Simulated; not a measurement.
# TmH2Ge2, PBE: a self-consistent calculation at fixed positions

Program: an electronic-structure code (development build), plane waves with its own PAW datasets. The cell is a known structure type with other elements put in, then strained and with its atoms displaced. It was generated, and needn't be a real material.

## Input

Lengths are in Å, energies in eV and positions fractional. Keys for the starting density, mixing and convergence are left out.

```yaml
crystal:
  lattice:
    - [-0.007225, 3.873036, -0.016297]
    - [3.807104, -0.007225, -0.002086]
    - [1.902372, 1.951903, -4.471753]
  atoms:
    - { symbol: Tm, position: [0.902411, 0.955067, 0.084752] }
    - { symbol: H, position: [0.687904, 0.244484, 0.517386] }
    - { symbol: H, position: [0.336176, 0.760072, 0.424616] }
    - { symbol: Ge, position: [0.388839, 0.404253, 0.27573] }
    - { symbol: Ge, position: [0.633573, 0.663587, 0.731793] }
kpoints:
  mp_grid: { grid: [5, 5, 4], shift: [0.5, 0.5, 0.5] }
magnetization:
  spin_polarized: false
scf:
  occupations: { method: fermi_dirac }
  lower_state_search: "off"
hamiltonian:
  pseudopotentials: { kind: paw }
  xc: pbe
basis:
  ecutwfc: 420
```

## Result

- Free energy: -21531.6005 eV per cell, -4306.3201 eV per atom (its zero depends on the PAW datasets)
- Energy extrapolated to zero smearing: -21531.4407 eV per cell
- Valence electrons: 53
- k-points at the start of the run: 50
- Spin: not polarised

Electrons near each atom are the smooth valence density's integral over a sphere (radii in Å: Tm 1.40, H 0.66, Ge 1.40). The spheres may overlap, only waves up to 11 Å⁻¹ are summed, and the values aren't ionic charges.

| Atom | Electrons |
|---|---|
| Tm 1 | 21.11 |
| H 2 | 0.56 |
| H 3 | 0.63 |
| Ge 4 | 13.22 |
| Ge 5 | 12.94 |

Long-wave Fourier components of the smooth valence density, as its integral over the cell times exp(-iG·r), in electrons:

| h k l | d, Å | Re | Im |
|---|---|---|---|
| 0 0 1 | 4.462 | 11.6 | -9.85 |
| 1 0 1 | 3.564 | 5.02 | 2.63 |
| 1 0 0 | 3.542 | -1.76 | 11.1 |
| 0 1 1 | 3.503 | 4.10 | -1.11 |
| 0 1 0 | 3.500 | 2.40 | 7.89 |
| 1 -1 0 | 2.720 | 30.9 | 7.48 |
| 1 1 1 | 2.710 | 29.8 | -0.28 |
| 1 0 2 | 2.369 | 26.8 | -7.58 |
| 1 0 -1 | 2.350 | 19.1 | 11.4 |
| 0 1 2 | 2.345 | 22.6 | -13.2 |
| 0 1 -1 | 2.343 | 22.0 | 7.24 |
| 1 -1 1 | 2.328 | 11.1 | -2.96 |
| 1 1 2 | 2.323 | 10.0 | -0.62 |
| 1 -1 -1 | 2.317 | 7.81 | 9.65 |

This state isn't known to be the ground state.
